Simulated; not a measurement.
# Sb2Cl10, r2SCAN: a self-consistent calculation at fixed positions

Program: an electronic-structure code (development build), plane waves with its own PAW datasets. The cell is a known structure type with other elements put in, at an estimated volume. It was generated, and needn't be a real material.

## Input

Lengths are in Å, energies in eV and positions fractional. Keys for the starting density, mixing and convergence are left out.

```yaml
crystal:
  lattice:
    - [7.177823, 0.0, 0.0]
    - [0.0, 7.727047, 0.0]
    - [0.0, 0.0, 6.334473]
  atoms:
    - { symbol: Sb, position: [0.75, 0.25, 0.17415] }
    - { symbol: Sb, position: [0.25, 0.75, 0.82585] }
    - { symbol: Cl, position: [0.75, 0.95977, 0.17354] }
    - { symbol: Cl, position: [0.75, 0.54023, 0.17354] }
    - { symbol: Cl, position: [0.25, 0.04023, 0.82646] }
    - { symbol: Cl, position: [0.25, 0.45977, 0.82646] }
    - { symbol: Cl, position: [0.49257, 0.25, 0.3487] }
    - { symbol: Cl, position: [0.00743, 0.25, 0.3487] }
    - { symbol: Cl, position: [0.99257, 0.75, 0.6513] }
    - { symbol: Cl, position: [0.50743, 0.75, 0.6513] }
    - { symbol: Cl, position: [0.75, 0.25, 0.83623] }
    - { symbol: Cl, position: [0.25, 0.75, 0.16377] }
kpoints:
  mp_grid: { grid: [3, 3, 3], shift: [0.5, 0.0, 0.5] }
magnetization:
  spin_polarized: false
scf:
  occupations: { method: fermi_dirac, width: 0.1157 }
  lower_state_search: "off"
hamiltonian:
  pseudopotentials: { kind: paw }
  xc: r2scan
basis:
  ecutwfc: 500
```

## Result

- Free energy: -23841.1312 eV per cell, -1986.7609 eV per atom (its zero depends on the PAW datasets)
- Energy extrapolated to zero smearing: -23841.1312 eV per cell
- Valence electrons: 100
- k-points at the start of the run: 8
- Spin: not polarised

Electrons near each atom are the smooth valence density's integral over a sphere (radii in Å: Sb 1.40, Cl 1.28). The spheres may overlap, only waves up to 11 Å⁻¹ are summed, and the values aren't ionic charges.

| Atom | Electrons |
|---|---|
| Sb 1 | 13.90 |
| Sb 2 | 13.90 |
| Cl 3 | 6.33 |
| Cl 4 | 6.33 |
| Cl 5 | 6.33 |
| Cl 6 | 6.33 |
| Cl 7 | 6.35 |
| Cl 8 | 6.35 |
| Cl 9 | 6.35 |
| Cl 10 | 6.35 |
| Cl 11 | 6.36 |
| Cl 12 | 6.36 |

Long-wave Fourier components of the smooth valence density, as the integral over the cell of the density times exp(-iG·r), in electrons:

| h k l | d, Å | Re | Im |
|---|---|---|---|
| 0 0 1 | 6.335 | 15.1 | 0.00 |
| 1 1 0 | 5.259 | 28.4 | 0.00 |
| 1 -1 0 | 5.259 | -28.4 | 0.00 |
| 0 1 1 | 4.899 | -24.2 | 0.00 |
| 0 1 -1 | 4.899 | 24.2 | 0.00 |
| 1 0 1 | 4.750 | 29.4 | 0.00 |
| 1 0 -1 | 4.750 | -29.4 | 0.00 |
| 1 1 1 | 4.046 | 12.9 | 0.00 |
| 1 1 -1 | 4.046 | 12.9 | 0.00 |
| 1 -1 1 | 4.046 | -12.9 | 0.00 |
| 1 -1 -1 | 4.046 | -12.9 | 0.00 |
| 0 2 0 | 3.864 | -31.3 | 0.00 |
| 2 0 0 | 3.589 | -28.2 | 0.00 |
| 0 2 1 | 3.298 | 2.79 | 0.00 |

This state isn't known to be the ground state.
